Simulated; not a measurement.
# F6CrHg, PBE +U: a self-consistent calculation at fixed positions

Program: an electronic-structure code (development build), plane waves with its own PAW datasets. The cell is a slab in vacuum. It was generated, and needn't be a real material.

## Input

Lengths are in Å, energies in eV and positions fractional. Keys for the starting density, mixing and convergence are left out.

```yaml
crystal:
  lattice:
    - [5.136847, 0.0, 0.0]
    - [-0.163665, -5.547829, 0.0]
    - [0.0, 0.0, 15.229457]
  atoms:
    - { symbol: F, position: [0.001884, 0.580886, 0.134945] }
    - { symbol: F, position: [0.530407, 0.447583, 0.220368] }
    - { symbol: F, position: [0.490558, 0.65736, 0.065523] }
    - { symbol: F, position: [0.361406, 0.880678, 0.221271] }
    - { symbol: F, position: [0.829595, 0.010134, 0.140531] }
    - { symbol: F, position: [0.336249, 0.154752, 0.035268] }
    - { symbol: Cr, position: [0.704764, 0.72994, 0.175802] }
    - { symbol: Hg, position: [0.141248, 0.217659, 0.168381] }
kpoints:
  mp_grid: { grid: [4, 3, 1], shift: [0.5, 0.0, 0.0] }
magnetization:
  spin_polarized: true
scf:
  occupations: { method: fermi_dirac, width: 0.0138 }
hamiltonian:
  pseudopotentials: { kind: paw }
  xc: pbe
  hubbard:
    projectors: all-electron-ortho-atomic
    sites: [{ species: Cr, l: d, u_eff: 1.41 }]
basis:
  ecutwfc: 420
```

## Result

- Free energy: -22035.7264 eV per cell, -2754.4658 eV per atom (its zero depends on the PAW datasets)
- Energy extrapolated to zero smearing: -22035.7228 eV per cell
- Valence electrons: 76
- k-points at the start of the run: 6
- Spin: collinear
- Total spin moment of the cell: about 2.0 μB

Electrons near each atom are the smooth valence density's integral over a sphere (radii in Å: F 0.96, Cr 1.40, Hg 1.40). The spheres may overlap, only waves up to 11 Å⁻¹ are summed, and the values aren't ionic charges. The spin moments are the program's own, from other spheres that don't overlap.

| Atom | Electrons | Spin moment, μB |
|---|---|---|
| F 1 | 6.68 | -0.01 |
| F 2 | 6.66 | -0.01 |
| F 3 | 6.51 | -0.23 |
| F 4 | 6.63 | -0.02 |
| F 5 | 6.80 | 0.01 |
| F 6 | 6.46 | -0.42 |
| Cr 7 | 14.00 | 2.04 |
| Hg 8 | 18.44 | -0.02 |

Eigenvalues of the Hubbard occupation matrices (spin up; spin down):

- Cr 7 3d: 0.32 0.33 0.76 0.92 0.97; 0.09 0.11 0.13 0.18 0.25

Long-wave Fourier components of the smooth valence density, as its integral over the cell times exp(-iG·r), in electrons:

| h k l | d, Å | Re | Im |
|---|---|---|---|
| 0 0 1 | 15.229 | 40.5 | -57.5 |
| 0 0 2 | 7.615 | -20.9 | -51.8 |
| 0 1 0 | 5.548 | 1.38 | 0.34 |
| 0 1 1 | 5.213 | 2.81 | -1.13 |
| 0 1 -1 | 5.213 | -0.12 | -0.47 |
| 1 0 0 | 5.135 | -3.87 | -5.93 |
| 0 0 3 | 5.077 | -38.4 | -3.18 |
| 1 0 1 | 4.865 | -3.33 | -3.57 |
| 1 0 -1 | 4.865 | 0.79 | -4.63 |
| 0 1 2 | 4.484 | 1.53 | -2.79 |
| 0 1 -2 | 4.484 | 0.00 | -1.36 |
| 1 0 2 | 4.257 | -2.43 | -7.99 |
| 1 0 -2 | 4.257 | -1.76 | 2.72 |
| 1 -1 0 | 3.825 | 25.0 | 6.88 |

This state isn't known to be the ground state.
